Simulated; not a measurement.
# O6Na5SRhLa4Fe4As4, r2SCAN: a self-consistent calculation at fixed positions

Program: an electronic-structure code (development build), plane waves with its own PAW datasets. The cell is a stack of two films. It was generated, and needn't be a real material.

## Input

Lengths are in Å, energies in eV and positions fractional. Keys for the starting density, mixing and convergence are left out.

```yaml
crystal:
  lattice:
    - [4.215914, 0.0255, -0.044595]
    - [0.0255, 4.468488, -0.047465]
    - [-0.257873, -0.274472, 25.871166]
  atoms:
    - { symbol: O, position: [0.924191, 0.376336, 0.308012], spin: 0.0 }
    - { symbol: O, position: [0.937921, 0.438299, 0.156045], spin: 0.0 }
    - { symbol: Na, position: [0.888841, 0.918917, 0.321733], spin: 0.0 }
    - { symbol: Na, position: [0.449208, 0.461433, 0.328428], spin: 0.0 }
    - { symbol: Na, position: [0.901511, 0.937888, 0.134402], spin: 0.0 }
    - { symbol: Na, position: [0.427847, 0.438642, 0.132401], spin: 0.0 }
    - { symbol: S, position: [0.450554, 0.939957, 0.043767], spin: 0.0 }
    - { symbol: Na, position: [0.943435, 0.417562, 0.043835], spin: 0.0 }
    - { symbol: Rh, position: [0.925847, 0.472608, 0.230045], spin: 1.0 }
    - { symbol: La, position: [0.15407, 0.274684, 0.547874], spin: 0.0 }
    - { symbol: La, position: [0.165495, 0.300654, 0.861556], spin: 0.0 }
    - { symbol: La, position: [0.670879, 0.768576, 0.466062], spin: 0.0 }
    - { symbol: La, position: [0.658031, 0.810869, 0.777689], spin: 0.0 }
    - { symbol: Fe, position: [0.655342, 0.28399, 0.660337], spin: -4.0 }
    - { symbol: Fe, position: [0.607339, 0.305551, 0.973196], spin: 4.0 }
    - { symbol: Fe, position: [0.179429, 0.753487, 0.659775], spin: -4.0 }
    - { symbol: Fe, position: [0.144124, 0.801537, 0.968516], spin: 4.0 }
    - { symbol: As, position: [0.111396, 0.330593, 0.392155], spin: 0.0 }
    - { symbol: As, position: [0.14329, 0.293069, 0.694503], spin: 0.0 }
    - { symbol: As, position: [0.618654, 0.735924, 0.605869], spin: 0.0 }
    - { symbol: As, position: [0.690613, 0.803052, 0.919026], spin: 0.0 }
    - { symbol: O, position: [0.638997, 0.279234, 0.506592], spin: 0.0 }
    - { symbol: O, position: [0.61199, 0.295088, 0.808762], spin: 0.0 }
    - { symbol: O, position: [0.154915, 0.824006, 0.515681], spin: 0.0 }
    - { symbol: O, position: [0.164964, 0.770212, 0.814243], spin: 0.0 }
kpoints:
  mp_grid: { grid: [4, 4, 1], shift: [0.0, 0.0, 0.0] }
magnetization:
  spin_polarized: true
scf:
  occupations: { method: fermi_dirac }
hamiltonian:
  pseudopotentials: { kind: paw }
  xc: r2scan
basis:
  ecutwfc: 500
```

## Result

- Free energy: -80652.3414 eV per cell, -3226.0937 eV per atom (its zero depends on the PAW datasets)
- Energy extrapolated to zero smearing: -80652.2229 eV per cell
- Valence electrons: 272
- k-points at the start of the run: 10
- Spin: collinear

Electrons near each atom are the smooth valence density's integral over a sphere (radii in Å: O 0.95, Na 1.40, S 1.32, Rh 1.40, La 1.40, Fe 1.40, As 1.40). The spheres may overlap, only waves up to 11 Å⁻¹ are summed, and the values aren't ionic charges. The spin moments are the program's own, from other spheres that don't overlap.

| Atom | Electrons | Spin moment, μB |
|---|---|---|
| O 1 | 5.64 | 0.14 |
| O 2 | 5.69 | 0.18 |
| Na 3 | 8.48 | 0.00 |
| Na 4 | 8.71 | 0.00 |
| Na 5 | 8.34 | 0.00 |
| Na 6 | 8.44 | 0.00 |
| S 7 | 5.33 | 0.05 |
| Na 8 | 8.41 | -0.01 |
| Rh 9 | 16.13 | 1.10 |
| La 10 | 8.33 | -0.01 |
| La 11 | 8.14 | -0.01 |
| La 12 | 8.14 | -0.01 |
| La 13 | 8.28 | 0.00 |
| Fe 14 | 15.64 | -2.57 |
| Fe 15 | 15.17 | 2.96 |
| Fe 16 | 15.58 | -2.60 |
| Fe 17 | 15.41 | 2.99 |
| As 18 | 14.00 | -0.11 |
| As 19 | 14.48 | 0.02 |
| As 20 | 14.20 | 0.04 |
| As 21 | 14.29 | 0.01 |
| O 22 | 5.71 | -0.02 |
| O 23 | 5.71 | 0.00 |
| O 24 | 5.74 | 0.00 |
| O 25 | 5.72 | 0.00 |

Long-wave Fourier components of the smooth valence density, as its integral over the cell times exp(-iG·r), in electrons:

| h k l | d, Å | Re | Im |
|---|---|---|---|
| 0 0 1 | 25.863 | 0.80 | 25.0 |
| 0 0 2 | 12.931 | 6.17 | -11.7 |
| 0 0 3 | 8.621 | 38.9 | 21.9 |
| 0 0 4 | 6.466 | -11.8 | 24.8 |
| 0 0 5 | 5.173 | -2.89 | 7.60 |
| 0 1 0 | 4.468 | -34.2 | -7.27 |
| 0 1 -1 | 4.418 | 18.0 | -14.2 |
| 0 1 1 | 4.387 | -10.5 | 29.3 |
| 0 0 6 | 4.310 | 49.5 | 27.8 |
| 0 1 -2 | 4.250 | 18.7 | 5.70 |
| 1 0 0 | 4.215 | 20.8 | 13.1 |
| 0 1 2 | 4.195 | 18.4 | 21.2 |
| 1 0 -1 | 4.174 | -12.0 | 37.9 |
| 1 0 1 | 4.147 | 10.1 | -17.9 |

This state isn't known to be the ground state.
